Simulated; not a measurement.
# Ba3In2Cl2O5, r2SCAN: a self-consistent calculation at fixed positions

Program: an electronic-structure code (development build), plane waves with its own PAW datasets. The cell is strained, with displaced atoms. It was generated, and needn't be a real material.

## Input

Lengths are in Å, energies in eV and positions fractional. Keys for the starting density, mixing and convergence are left out.

```yaml
crystal:
  lattice:
    - [-0.015223, 4.194095, 0.02726]
    - [4.322742, -0.015223, 0.06835]
    - [1.952633, 2.009221, -12.168301]
  atoms:
    - { symbol: Ba, position: [0.508829, 0.505323, 0.999153] }
    - { symbol: Ba, position: [0.30954, 0.373422, 0.34216] }
    - { symbol: Ba, position: [0.617969, 0.658129, 0.690136] }
    - { symbol: In, position: [0.110219, 0.043863, 0.833741] }
    - { symbol: In, position: [0.946046, 0.886981, 0.177678] }
    - { symbol: Cl, position: [0.168212, 0.243086, 0.594591] }
    - { symbol: Cl, position: [0.846415, 0.824606, 0.394857] }
    - { symbol: O, position: [0.567353, 0.15729, 0.791159] }
    - { symbol: O, position: [0.117403, 0.630964, 0.81064] }
    - { symbol: O, position: [0.390448, 0.917771, 0.192017] }
    - { symbol: O, position: [0.940598, 0.447104, 0.183976] }
    - { symbol: O, position: [0.018698, 0.952763, 0.993697] }
kpoints:
  mp_grid: { grid: [4, 4, 2], shift: [0.5, 0.5, 0.5] }
magnetization:
  spin_polarized: false
scf:
  occupations: { method: fermi_dirac }
  lower_state_search: "off"
hamiltonian:
  pseudopotentials: { kind: paw }
  xc: r2scan
basis:
  ecutwfc: 500
```

## Result

- Free energy: -34140.6751 eV per cell, -2845.0563 eV per atom (its zero depends on the PAW datasets)
- Energy extrapolated to zero smearing: -34140.6751 eV per cell
- Valence electrons: 100
- k-points at the start of the run: 16
- Spin: not polarised

Electrons near each atom are the smooth valence density's integral over a sphere (radii in Å: Ba 1.40, In 1.40, Cl 1.28, O 0.95). The spheres may overlap, only waves up to 11 Å⁻¹ are summed, and the values aren't ionic charges.

| Atom | Electrons |
|---|---|
| Ba 1 | 7.31 |
| Ba 2 | 7.41 |
| Ba 3 | 7.53 |
| In 4 | 12.21 |
| In 5 | 11.98 |
| Cl 6 | 6.29 |
| Cl 7 | 6.33 |
| O 8 | 5.77 |
| O 9 | 5.81 |
| O 10 | 5.73 |
| O 11 | 5.73 |
| O 12 | 5.72 |

Long-wave Fourier components of the smooth valence density, as its integral over the cell times exp(-iG·r), in electrons:

| h k l | d, Å | Re | Im |
|---|---|---|---|
| 0 0 1 | 12.211 | 15.8 | 0.65 |
| 0 0 2 | 6.105 | -21.2 | 1.94 |
| 0 1 0 | 4.279 | 10.3 | 5.88 |
| 0 1 1 | 4.231 | 14.7 | 5.31 |
| 1 0 0 | 4.142 | 15.1 | -7.65 |
| 1 0 1 | 4.124 | 11.5 | -7.05 |
| 0 0 3 | 4.070 | -13.0 | -1.94 |
| 0 1 -1 | 3.869 | 0.42 | 4.10 |
| 0 1 2 | 3.767 | -0.05 | -0.20 |
| 1 0 -1 | 3.748 | 1.48 | 3.86 |
| 1 0 2 | 3.708 | 4.63 | 1.72 |
| 0 1 -2 | 3.289 | -7.37 | -4.73 |
| 1 0 -2 | 3.203 | -7.66 | 0.98 |
| 0 1 3 | 3.186 | -10.1 | 0.09 |

This state isn't known to be the ground state.
